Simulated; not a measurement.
# CdSbAu2B, a composed functional: a self-consistent calculation at fixed positions

Program: an electronic-structure code (development build), plane waves with its own PAW datasets. The cell is a stack of two films. It was generated, and needn't be a real material.

## Input

Lengths are in Å, energies in eV and positions fractional. Keys for the starting density, mixing and convergence are left out.

```yaml
crystal:
  lattice:
    - [3.772402, -0.033392, 0.038016]
    - [1.857283, 3.255181, 0.03561]
    - [0.073271, 0.036949, 7.157125]
  atoms:
    - { symbol: Cd, position: [0.586836, 0.568525, 0.516973] }
    - { symbol: Sb, position: [0.977101, 0.851802, 0.197585] }
    - { symbol: Au, position: [0.309892, 0.243641, 0.341006] }
    - { symbol: B, position: [0.996185, 0.60886, 0.784058] }
    - { symbol: Au, position: [0.6257, 0.31441, 0.904443] }
kpoints:
  mp_grid: { grid: [6, 6, 3], shift: [0.0, 0.0, 0.0] }
magnetization:
  spin_polarized: false
scf:
  occupations: { method: cold, width: 0.011 }
  lower_state_search: "off"
hamiltonian:
  pseudopotentials: { kind: paw }
  xc: { exchange: { rpbe: 0.46, rpw86: 0.54 }, correlation: lyp }
basis:
  ecutwfc: 420
```

## Result

- Free energy: -41310.9144 eV per cell, -8262.1829 eV per atom (its zero depends on the PAW datasets)
- Energy extrapolated to zero smearing: -41310.9145 eV per cell
- Valence electrons: 76
- k-points at the start of the run: 56
- Spin: not polarised

Electrons near each atom are the smooth valence density's integral over a sphere (radii in Å: Cd 1.40, Sb 1.40, Au 1.40, B 1.15). The spheres may overlap, only waves up to 11 Å⁻¹ are summed, and the values aren't ionic charges.

| Atom | Electrons |
|---|---|
| Cd 1 | 19.19 |
| Sb 2 | 13.79 |
| Au 3 | 18.75 |
| B 4 | 2.46 |
| Au 5 | 17.98 |

Long-wave Fourier components of the smooth valence density, as its integral over the cell times exp(-iG·r), in electrons:

| h k l | d, Å | Re | Im |
|---|---|---|---|
| 0 0 1 | 7.156 | -8.53 | -12.9 |
| 0 0 2 | 3.578 | 4.35 | 16.0 |
| 1 0 0 | 3.293 | -14.8 | 6.00 |
| 0 1 0 | 3.271 | -12.8 | -9.61 |
| 1 1 0 | 3.243 | 11.0 | 6.22 |
| 1 0 1 | 3.006 | -3.32 | -3.10 |
| 0 1 1 | 2.987 | 11.2 | -15.9 |
| 1 1 1 | 2.979 | 17.1 | 26.2 |
| 1 0 -1 | 2.977 | 23.4 | 15.4 |
| 0 1 -1 | 2.963 | 8.05 | 4.56 |
| 1 1 -1 | 2.928 | -0.08 | 3.96 |
| 1 0 2 | 2.438 | -13.4 | -0.38 |
| 1 1 2 | 2.430 | 6.67 | -18.4 |
| 0 1 2 | 2.427 | 6.41 | -3.57 |

This state isn't known to be the ground state.
